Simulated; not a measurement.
# Ba3Zn3O6, PBE: a self-consistent calculation at fixed positions

Program: an electronic-structure code (development build), plane waves with its own PAW datasets. The cell is strained, with displaced atoms. It was generated, and needn't be a real material.

## Input

Lengths are in Å, energies in eV and positions fractional. Keys for the starting density, mixing and convergence are left out.

```yaml
crystal:
  lattice:
    - [2.926541, 5.113271, 0.088282]
    - [-2.925063, 5.112418, 0.046792]
    - [0.04695, 0.088248, 6.584523]
  atoms:
    - { symbol: Ba, position: [0.648362, 0.364951, 0.816641] }
    - { symbol: Ba, position: [0.004632, 0.637916, 0.159363] }
    - { symbol: Ba, position: [0.355814, 0.999294, 0.490509] }
    - { symbol: Zn, position: [0.510188, 0.478068, 0.334263] }
    - { symbol: Zn, position: [0.967597, 0.525002, 0.670494] }
    - { symbol: Zn, position: [0.49387, 0.970674, 0.995818] }
    - { symbol: O, position: [0.418196, 0.743891, 0.143782] }
    - { symbol: O, position: [0.83684, 0.390688, 0.459174] }
    - { symbol: O, position: [0.798127, 0.769947, 0.81621] }
    - { symbol: O, position: [0.162506, 0.254657, 0.865651] }
    - { symbol: O, position: [0.211973, 0.608126, 0.484773] }
    - { symbol: O, position: [0.587025, 0.193525, 0.200187] }
kpoints:
  mp_grid: { grid: [4, 4, 3], shift: [0.5, 0.5, 0.0] }
magnetization:
  spin_polarized: false
scf:
  occupations: { method: fermi_dirac }
  lower_state_search: "off"
hamiltonian:
  pseudopotentials: { kind: paw }
  xc: pbe
basis:
  ecutwfc: 420
```

## Result

- Free energy: -31215.2252 eV per cell, -2601.2688 eV per atom (its zero depends on the PAW datasets)
- Energy extrapolated to zero smearing: -31215.2252 eV per cell
- Valence electrons: 102
- k-points at the start of the run: 24
- Spin: not polarised

Electrons near each atom are the smooth valence density's integral over a sphere (radii in Å: Ba 1.40, Zn 1.40, O 0.95). The spheres may overlap, only waves up to 11 Å⁻¹ are summed, and the values aren't ionic charges.

| Atom | Electrons |
|---|---|
| Ba 1 | 7.44 |
| Ba 2 | 7.48 |
| Ba 3 | 7.40 |
| Zn 4 | 13.12 |
| Zn 5 | 13.13 |
| Zn 6 | 11.99 |
| O 7 | 5.73 |
| O 8 | 5.67 |
| O 9 | 5.88 |
| O 10 | 5.66 |
| O 11 | 5.71 |
| O 12 | 5.70 |

Long-wave Fourier components of the smooth valence density, as the integral over the cell of the density times exp(-iG·r), in electrons:

| h k l | d, Å | Re | Im |
|---|---|---|---|
| 0 0 1 | 6.582 | -0.03 | -2.04 |
| 1 1 0 | 5.112 | -14.5 | -2.78 |
| 1 0 0 | 5.078 | -12.6 | 2.31 |
| 0 1 0 | 5.078 | -18.7 | 2.45 |
| 1 1 1 | 4.090 | -6.69 | -18.2 |
| 1 0 1 | 4.071 | -15.6 | 23.0 |
| 0 1 1 | 4.022 | 21.5 | 2.33 |
| 0 1 -1 | 4.019 | 16.3 | 2.68 |
| 1 1 -1 | 3.986 | -17.2 | 22.7 |
| 1 0 -1 | 3.972 | -4.76 | -16.5 |
| 0 0 2 | 3.291 | -0.54 | 4.61 |
| 2 1 0 | 2.945 | -18.2 | 3.66 |
| 1 2 0 | 2.945 | -16.2 | -9.69 |
| 1 -1 0 | 2.926 | -17.9 | -7.52 |

This state isn't known to be the ground state.
